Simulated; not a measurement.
# Y2O4Ni2, HSE06: a self-consistent calculation at fixed positions

Program: an electronic-structure code (development build), plane waves with its own PAW datasets. The cell is a known structure type with other elements put in, then strained and with its atoms displaced. It was generated, and needn't be a real material.

## Input

Lengths are in Å, energies in eV and positions fractional. Keys for the starting density, mixing and convergence are left out.

```yaml
crystal:
  lattice:
    - [1.72344, 2.917843, 0.006615]
    - [-1.698098, 2.903212, -0.021075]
    - [0.089227, -0.026902, 10.906491]
  atoms:
    - { symbol: "Y", position: [0.013442, 0.972675, 0.003646] }
    - { symbol: "Y", position: [0.010178, 0.006669, 0.505432] }
    - { symbol: O, position: [0.322642, 0.344441, 0.091382] }
    - { symbol: O, position: [0.658429, 0.681308, 0.599004] }
    - { symbol: O, position: [0.351812, 0.305916, 0.402891] }
    - { symbol: O, position: [0.683669, 0.667671, 0.908658] }
    - { symbol: Ni, position: [0.32548, 0.329254, 0.251599] }
    - { symbol: Ni, position: [0.643621, 0.687112, 0.763299] }
kpoints:
  mp_grid: { grid: [4, 4, 1], shift: [0, 0, 0] }
magnetization:
  spin_polarized: false
scf:
  occupations: { method: fermi_dirac }
hamiltonian:
  pseudopotentials: { kind: paw }
  xc: hse06
basis:
  ecutwfc: 420
```

## Result

The hybrid ran on the mesh above. Its free energy and density were then corrected to a 6×6×2 mesh, by adding the change that a PBE run showed between the two meshes.

- Free energy: -21653.9178 eV per cell, -2706.7397 eV per atom (its zero depends on the PAW datasets)
- Valence electrons: 82
- k-points at the start of the run: 10
- Spin: not polarised

Electrons near each atom are the smooth valence density's integral over a sphere (radii in Å: Y 1.40, O 0.95, Ni 1.38). The spheres may overlap, only waves up to 11 Å⁻¹ are summed, and the values aren't ionic charges.

| Atom | Electrons |
|---|---|
| Y 1 | 9.31 |
| Y 2 | 9.18 |
| O 3 | 5.92 |
| O 4 | 5.88 |
| O 5 | 5.94 |
| O 6 | 6.03 |
| Ni 7 | 18.61 |
| Ni 8 | 18.77 |

Long-wave Fourier components of the smooth valence density, as its integral over the cell times exp(-iG·r), in electrons:

| h k l | d, Å | Re | Im |
|---|---|---|---|
| 0 0 1 | 10.905 | 1.57 | 0.11 |
| 0 0 2 | 5.453 | -7.36 | 2.03 |
| 0 0 3 | 3.635 | -1.91 | 0.61 |
| 1 0 0 | 2.961 | -13.1 | -1.95 |
| 0 1 0 | 2.938 | -9.54 | 1.31 |
| 1 1 0 | 2.910 | -13.6 | -0.49 |
| 1 0 1 | 2.866 | -30.3 | -1.06 |
| 0 1 -1 | 2.849 | 30.9 | 1.21 |
| 1 0 -1 | 2.849 | 31.0 | 2.70 |
| 0 1 1 | 2.825 | -33.9 | 3.70 |
| 1 1 -1 | 2.816 | -31.1 | -0.75 |
| 1 1 1 | 2.808 | 29.9 | 1.01 |
| 0 0 4 | 2.726 | 22.5 | -5.71 |
| 1 0 2 | 2.615 | 17.5 | -1.16 |

This state isn't known to be the ground state.
